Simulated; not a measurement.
# Mo2Zn6, r2SCAN: a self-consistent calculation at fixed positions

Program: an electronic-structure code (development build), plane waves with its own PAW datasets. The cell is a known structure type with other elements put in, at an estimated volume. It was generated, and needn't be a real material.

## Input

Lengths are in Å, energies in eV and positions fractional. Keys for the starting density, mixing and convergence are left out.

```yaml
crystal:
  lattice:
    - [0.0, 3.83921, 0.0]
    - [3.83921, 0.0, 0.0]
    - [1.919605, 1.919605, -7.920396]
  atoms:
    - { symbol: Mo, position: [0.11755, 0.11755, 0.7649] }
    - { symbol: Mo, position: [0.88245, 0.88245, 0.2351] }
    - { symbol: Zn, position: [0.5, 0.0, 0.0] }
    - { symbol: Zn, position: [0.0, 0.5, 0.0] }
    - { symbol: Zn, position: [0.75, 0.25, 0.5] }
    - { symbol: Zn, position: [0.25, 0.75, 0.5] }
    - { symbol: Zn, position: [0.62872, 0.62872, 0.74256] }
    - { symbol: Zn, position: [0.37128, 0.37128, 0.25744] }
kpoints:
  mp_grid: { grid: [5, 5, 3], shift: [0.5, 0.5, 0.0] }
magnetization:
  spin_polarized: false
scf:
  occupations: { method: fermi_dirac }
  lower_state_search: "off"
hamiltonian:
  pseudopotentials: { kind: paw }
  xc: r2scan
basis:
  ecutwfc: 500
```

## Result

- Free energy: -29888.7573 eV per cell, -3736.0947 eV per atom (its zero depends on the PAW datasets)
- Energy extrapolated to zero smearing: -29888.6632 eV per cell
- Valence electrons: 100
- k-points at the start of the run: 24
- Spin: not polarised

Electrons near each atom are the smooth valence density's integral over a sphere (radii in Å: Mo 1.40, Zn 1.40). The spheres may overlap, only waves up to 11 Å⁻¹ are summed, and the values aren't ionic charges.

| Atom | Electrons |
|---|---|
| Mo 1 | 12.57 |
| Mo 2 | 12.57 |
| Zn 3 | 11.64 |
| Zn 4 | 11.64 |
| Zn 5 | 11.49 |
| Zn 6 | 11.49 |
| Zn 7 | 11.52 |
| Zn 8 | 11.52 |

Long-wave Fourier components of the smooth valence density, as its integral over the cell times exp(-iG·r), in electrons:

| h k l | d, Å | Re | Im |
|---|---|---|---|
| 0 0 1 | 7.920 | 1.32 | 0.00 |
| 0 0 2 | 3.960 | 0.13 | 0.00 |
| 0 1 0 | 3.731 | 0.92 | 0.00 |
| 0 1 1 | 3.731 | 0.92 | 0.00 |
| 1 0 0 | 3.731 | 0.92 | 0.00 |
| 1 0 1 | 3.731 | 0.92 | 0.00 |
| 0 1 2 | 3.105 | 3.49 | 0.00 |
| 0 1 -1 | 3.105 | 3.49 | 0.00 |
| 1 0 2 | 3.105 | 3.49 | 0.00 |
| 1 0 -1 | 3.105 | 3.49 | 0.00 |
| 1 1 1 | 2.715 | -2.31 | 0.00 |
| 1 -1 0 | 2.715 | -2.31 | 0.00 |
| 0 0 3 | 2.640 | -1.53 | 0.00 |
| 1 1 0 | 2.568 | 0.46 | 0.00 |

This state isn't known to be the ground state.
